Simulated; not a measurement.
# K2CrF4, PBEsol +U with spin-orbit coupling: a self-consistent calculation at fixed positions

Program: an electronic-structure code (development build), plane waves with its own PAW datasets. The cell is a known structure type with other elements put in, at an estimated volume. It was generated, and needn't be a real material.

## Input

Lengths are in Å, energies in eV and positions fractional. Keys for the starting density, mixing and convergence are left out.

```yaml
crystal:
  lattice:
    - [0.0, 4.034506, 0.0]
    - [4.034506, 0.0, 0.0]
    - [2.017253, 2.017253, -6.579069]
  atoms:
    - { symbol: K, position: [0.35377, 0.35377, 0.29246] }
    - { symbol: K, position: [0.64623, 0.64623, 0.70754] }
    - { symbol: Cr, position: [0.0, 0.0, 0.0], spin: 3, spin_axis: [-0.44198, 0.56908, -0.6934] }
    - { symbol: F, position: [0.5, 0.0, 0.0] }
    - { symbol: F, position: [0.0, 0.5, 0.0] }
    - { symbol: F, position: [0.15331, 0.15331, 0.69338] }
    - { symbol: F, position: [0.84669, 0.84669, 0.30662] }
kpoints:
  mp_grid: { grid: [5, 5, 3], shift: [0.5, 0.5, 0.5] }
magnetization:
  noncollinear: true
  spin_orbit: true
scf:
  occupations: { method: fermi_dirac }
hamiltonian:
  pseudopotentials: { kind: paw_fr }
  xc: pbesol
  hubbard:
    projectors: all-electron-ortho-atomic
    sites: [{ species: Cr, l: d, u_eff: 2.59 }]
basis:
  ecutwfc: 420
```

## Result

- Free energy: -9588.4901 eV per cell, -1369.7843 eV per atom (its zero depends on the PAW datasets)
- Energy extrapolated to zero smearing: -9588.4794 eV per cell
- Valence electrons: 60
- k-points at the start of the run: 38
- Spin: spinor wavefunctions
- Total spin moment of the cell: about (-2.5, 3.1, -0.2) μB

Electrons near each atom are the smooth valence density's integral over a sphere (radii in Å: K 1.40, Cr 1.40, F 0.96). The spheres may overlap, only waves up to 11 Å⁻¹ are summed, and the values aren't ionic charges. The spin moments are the program's own, under a smooth weight round each atom that overlaps its neighbours', so an atom can show some of a neighbour's spin and they needn't add up to the total.

| Atom | Electrons | Spin moment (x, y, z), μB |
|---|---|---|
| K 1 | 7.85 | 0.00, 0.00, 0.00 |
| K 2 | 7.85 | 0.00, 0.00, 0.00 |
| Cr 3 | 13.73 | -2.10, 2.63, -0.13 |
| F 4 | 6.75 | -0.22, 0.28, -0.01 |
| F 5 | 6.75 | -0.22, 0.28, -0.01 |
| F 6 | 6.70 | -0.09, 0.12, -0.01 |
| F 7 | 6.70 | -0.09, 0.12, -0.01 |

Eigenvalues of the Hubbard occupation matrices (spin and orbital together):

- Cr 3 3d: 0.05 0.05 0.05 0.10 0.12 0.27 0.91 0.99 0.99 0.99

Long-wave Fourier components of the smooth valence density, as the integral over the cell of the density times exp(-iG·r), in electrons:

| h k l | d, Å | Re | Im |
|---|---|---|---|
| 0 0 1 | 6.579 | 17.3 | 0.00 |
| 0 1 0 | 3.857 | 10.3 | 0.00 |
| 0 1 1 | 3.857 | 10.3 | 0.00 |
| 1 0 0 | 3.857 | 10.3 | 0.00 |
| 1 0 1 | 3.857 | 10.3 | 0.00 |
| 0 0 2 | 3.289 | 3.20 | 0.00 |
| 0 1 2 | 2.969 | 7.94 | 0.00 |
| 0 1 -1 | 2.969 | 7.94 | 0.00 |
| 1 0 2 | 2.969 | 7.94 | 0.00 |
| 1 0 -1 | 2.969 | 7.94 | 0.00 |
| 1 1 1 | 2.853 | 18.8 | 0.00 |
| 1 -1 0 | 2.853 | 18.8 | 0.00 |
| 1 1 0 | 2.617 | -7.49 | 0.00 |
| 1 1 2 | 2.617 | -7.49 | 0.00 |

This state isn't known to be the ground state.
